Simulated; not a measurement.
# CuON, PBE: a self-consistent calculation at fixed positions

Program: an electronic-structure code (development build), plane waves with its own PAW datasets. The system is an isolated atom, molecule or cluster in a periodic box.

## Input

Lengths are in Å, energies in eV and positions fractional. Keys for the starting density, mixing and convergence are left out.

```yaml
crystal:
  lattice:
    - [15.454279, 0.0, 0.0]
    - [0.0, 15.454279, 0.0]
    - [0.0, 0.0, 15.454279]
  atoms:
    - { symbol: Cu, position: [0.5, 0.5, 0.5], spin: 1 }
    - { symbol: O, position: [0.5, 0.5, 0.614211329] }
    - { symbol: "N", position: [0.5, 0.5, 0.388660741] }
kpoints:
  mp_grid: { grid: [1, 1, 1], shift: [0.0, 0.0, 0.0] }
magnetization:
  spin_polarized: true
scf:
  occupations: { method: fermi_dirac }
hamiltonian:
  pseudopotentials: { kind: paw }
  xc: pbe
basis:
  ecutwfc: 420
```

## Result

- Free energy: -7568.0365 eV per cell, -2522.6788 eV per atom (its zero depends on the PAW datasets)
- Energy extrapolated to zero smearing: -7568.0037 eV per cell
- Valence electrons: 30
- k-points at the start of the run: 1
- Spin: collinear
- Total spin moment of the cell: about 0.2 μB

Electrons near each atom are the smooth valence density's integral over a sphere (radii in Å: Cu 1.40, O 0.95, N 1.02). The spheres may overlap, only waves up to 11 Å⁻¹ are summed, and the values aren't ionic charges. The spin moments are the program's own, from other spheres that don't overlap.

| Atom | Electrons | Spin moment, μB |
|---|---|---|
| Cu 1 | 19.28 | -0.24 |
| O 2 | 5.33 | -0.90 |
| N 3 | 4.42 | 0.93 |

Long-wave Fourier components of the smooth valence density, as its integral over the cell times exp(-iG·r), in electrons:

| h k l | d, Å | Re | Im |
|---|---|---|---|
| 0 0 1 | 15.454 | -26.9 | 0.76 |
| 0 1 0 | 15.454 | -29.6 | 0.00 |
| 1 0 0 | 15.454 | -29.6 | 0.00 |
| 0 1 1 | 10.928 | 26.5 | -0.76 |
| 0 1 -1 | 10.928 | 26.5 | 0.76 |
| 1 0 1 | 10.928 | 26.5 | -0.76 |
| 1 0 -1 | 10.928 | 26.5 | 0.76 |
| 1 1 0 | 10.928 | 29.2 | 0.00 |
| 1 -1 0 | 10.928 | 29.2 | 0.00 |
| 1 1 1 | 8.922 | -26.2 | 0.76 |
| 1 1 -1 | 8.922 | -26.2 | -0.76 |
| 1 -1 1 | 8.922 | -26.2 | 0.76 |
| 1 -1 -1 | 8.922 | -26.2 | -0.76 |
| 0 0 2 | 7.727 | 19.3 | -1.10 |

This state isn't known to be the ground state.
